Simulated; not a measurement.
# InAg2Tm, r2SCAN +U: a self-consistent calculation at fixed positions

Program: an electronic-structure code (development build), plane waves with its own PAW datasets. The cell is strained, with displaced atoms. It was generated, and needn't be a real material.

## Input

Lengths are in Å, energies in eV and positions fractional. Keys for the starting density, mixing and convergence are left out.

```yaml
crystal:
  lattice:
    - [0.026409, 3.515628, 3.433574]
    - [3.483617, -0.005939, 3.465921]
    - [3.513887, 3.578246, -0.036209]
  atoms:
    - { symbol: In, position: [0.026721, 0.964878, 0.034952] }
    - { symbol: Ag, position: [0.231957, 0.258015, 0.230475] }
    - { symbol: Ag, position: [0.758165, 0.735801, 0.732128] }
    - { symbol: Tm, position: [0.495737, 0.511542, 0.463732] }
kpoints:
  mp_grid: { grid: [5, 5, 5], shift: [0.5, 0.0, 0.5] }
magnetization:
  spin_polarized: true
scf:
  occupations: { method: fermi_dirac }
hamiltonian:
  pseudopotentials: { kind: paw }
  xc: r2scan
  hubbard:
    projectors: all-electron-ortho-atomic
    sites: [{ species: Tm, l: f, u_eff: 4.87 }]
basis:
  ecutwfc: 500
```

## Result

- Free energy: -33743.2833 eV per cell, -8435.8208 eV per atom (its zero depends on the PAW datasets)
- Energy extrapolated to zero smearing: -33743.2402 eV per cell
- Valence electrons: 74
- k-points at the start of the run: 63
- Spin: collinear
- Total spin moment of the cell: about 1.9 μB

Electrons near each atom are the smooth valence density's integral over a sphere (radii in Å: In 1.40, Ag 1.40, Tm 1.40). The spheres may overlap, only waves up to 11 Å⁻¹ are summed, and the values aren't ionic charges. The spin moments are the program's own, from other spheres that don't overlap.

| Atom | Electrons | Spin moment, μB |
|---|---|---|
| In 1 | 11.48 | 0.00 |
| Ag 2 | 18.14 | 0.00 |
| Ag 3 | 18.12 | 0.00 |
| Tm 4 | 20.69 | 1.87 |

Eigenvalues of the Hubbard occupation matrices (spin up; spin down):

- Tm 4 4f: 1.00 1.00 1.00 1.00 1.00 1.00 1.00; 0.00 0.16 1.00 1.00 1.00 1.00 1.00

Long-wave Fourier components of the smooth valence density, as its integral over the cell times exp(-iG·r), in electrons:

| h k l | d, Å | Re | Im |
|---|---|---|---|
| 0 0 1 | 4.091 | -8.22 | -6.15 |
| 0 1 0 | 4.045 | -10.9 | 3.34 |
| 1 1 1 | 4.036 | -8.95 | -4.92 |
| 1 0 0 | 3.996 | -6.23 | -1.96 |
| 1 0 1 | 3.549 | -3.29 | -3.12 |
| 0 1 1 | 3.485 | -2.37 | -1.18 |
| 1 1 0 | 3.467 | -2.47 | -1.73 |
| 1 1 2 | 2.507 | 39.3 | 9.26 |
| 0 1 -1 | 2.505 | 40.4 | -3.54 |
| 1 -1 0 | 2.467 | 40.4 | -0.73 |
| 1 0 -1 | 2.459 | 40.6 | -4.24 |
| 1 2 1 | 2.457 | 40.5 | 5.78 |
| 2 1 1 | 2.456 | 39.8 | 5.00 |
| 1 0 2 | 2.154 | -8.29 | -9.17 |

This state isn't known to be the ground state. An open f shell has many self-consistent states, and a run often ends in a higher one.
